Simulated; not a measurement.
# Y4Pb4Mg2, r2SCAN: a self-consistent calculation at fixed positions

Program: an electronic-structure code (development build), plane waves with its own PAW datasets. The cell is a known structure type with other elements put in, then strained and with its atoms displaced. It was generated, and needn't be a real material.

## Input

Lengths are in Å, energies in eV and positions fractional. Keys for the starting density, mixing and convergence are left out.

```yaml
crystal:
  lattice:
    - [8.119489, 0.231924, 0.022366]
    - [0.231924, 8.383575, -0.015279]
    - [0.010971, -0.007495, 4.114052]
  atoms:
    - { symbol: "Y", position: [0.12886, 0.648714, 0.471496] }
    - { symbol: "Y", position: [0.33845, 0.185328, 0.46289] }
    - { symbol: "Y", position: [0.862403, 0.304067, 0.524625] }
    - { symbol: "Y", position: [0.676977, 0.844117, 0.524248] }
    - { symbol: Pb, position: [0.408645, 0.889374, 0.958368] }
    - { symbol: Pb, position: [0.096661, 0.34892, 0.971002] }
    - { symbol: Pb, position: [0.63248, 0.130764, 0.97686] }
    - { symbol: Pb, position: [0.888317, 0.622062, 0.072752] }
    - { symbol: Mg, position: [0.987818, 0.987801, 0.026349] }
    - { symbol: Mg, position: [0.500405, 0.515494, 0.982688] }
kpoints:
  mp_grid: { grid: [3, 2, 5], shift: [0.0, 0.5, 0.0] }
magnetization:
  spin_polarized: false
scf:
  occupations: { method: fermi_dirac, width: 0.0193 }
  lower_state_search: "off"
hamiltonian:
  pseudopotentials: { kind: paw }
  xc: r2scan
basis:
  ecutwfc: 500
```

## Result

- Free energy: -66977.0838 eV per cell, -6697.7084 eV per atom (its zero depends on the PAW datasets)
- Energy extrapolated to zero smearing: -66977.0797 eV per cell
- Valence electrons: 120
- k-points at the start of the run: 15
- Spin: not polarised

Electrons near each atom are the smooth valence density's integral over a sphere (radii in Å: Y 1.40, Pb 1.40, Mg 1.40). The spheres may overlap, only waves up to 11 Å⁻¹ are summed, and the values aren't ionic charges.

| Atom | Electrons |
|---|---|
| Y 1 | 8.93 |
| Y 2 | 8.82 |
| Y 3 | 8.94 |
| Y 4 | 8.89 |
| Pb 5 | 12.28 |
| Pb 6 | 12.43 |
| Pb 7 | 12.33 |
| Pb 8 | 12.43 |
| Mg 9 | 8.76 |
| Mg 10 | 8.67 |

Long-wave Fourier components of the smooth valence density, as its integral over the cell times exp(-iG·r), in electrons:

| h k l | d, Å | Re | Im |
|---|---|---|---|
| 0 1 0 | 8.373 | 2.16 | -3.30 |
| 1 0 0 | 8.110 | 4.44 | 5.02 |
| 1 1 0 | 5.996 | -19.2 | 1.28 |
| 1 -1 0 | 5.668 | -14.1 | 4.86 |
| 0 2 0 | 4.187 | -1.09 | -1.86 |
| 0 0 1 | 4.114 | 25.8 | 0.22 |
| 2 0 0 | 4.055 | 15.4 | 1.51 |
| 1 2 0 | 3.808 | 1.39 | -0.31 |
| 2 1 0 | 3.733 | -8.21 | 4.07 |
| 0 1 -1 | 3.698 | -1.68 | -2.74 |
| 0 1 1 | 3.687 | 4.89 | 2.98 |
| 1 0 1 | 3.677 | -2.14 | -4.51 |
| 1 0 -1 | 3.661 | -2.48 | 8.45 |
| 1 -2 0 | 3.638 | -9.77 | 0.58 |

This state isn't known to be the ground state.
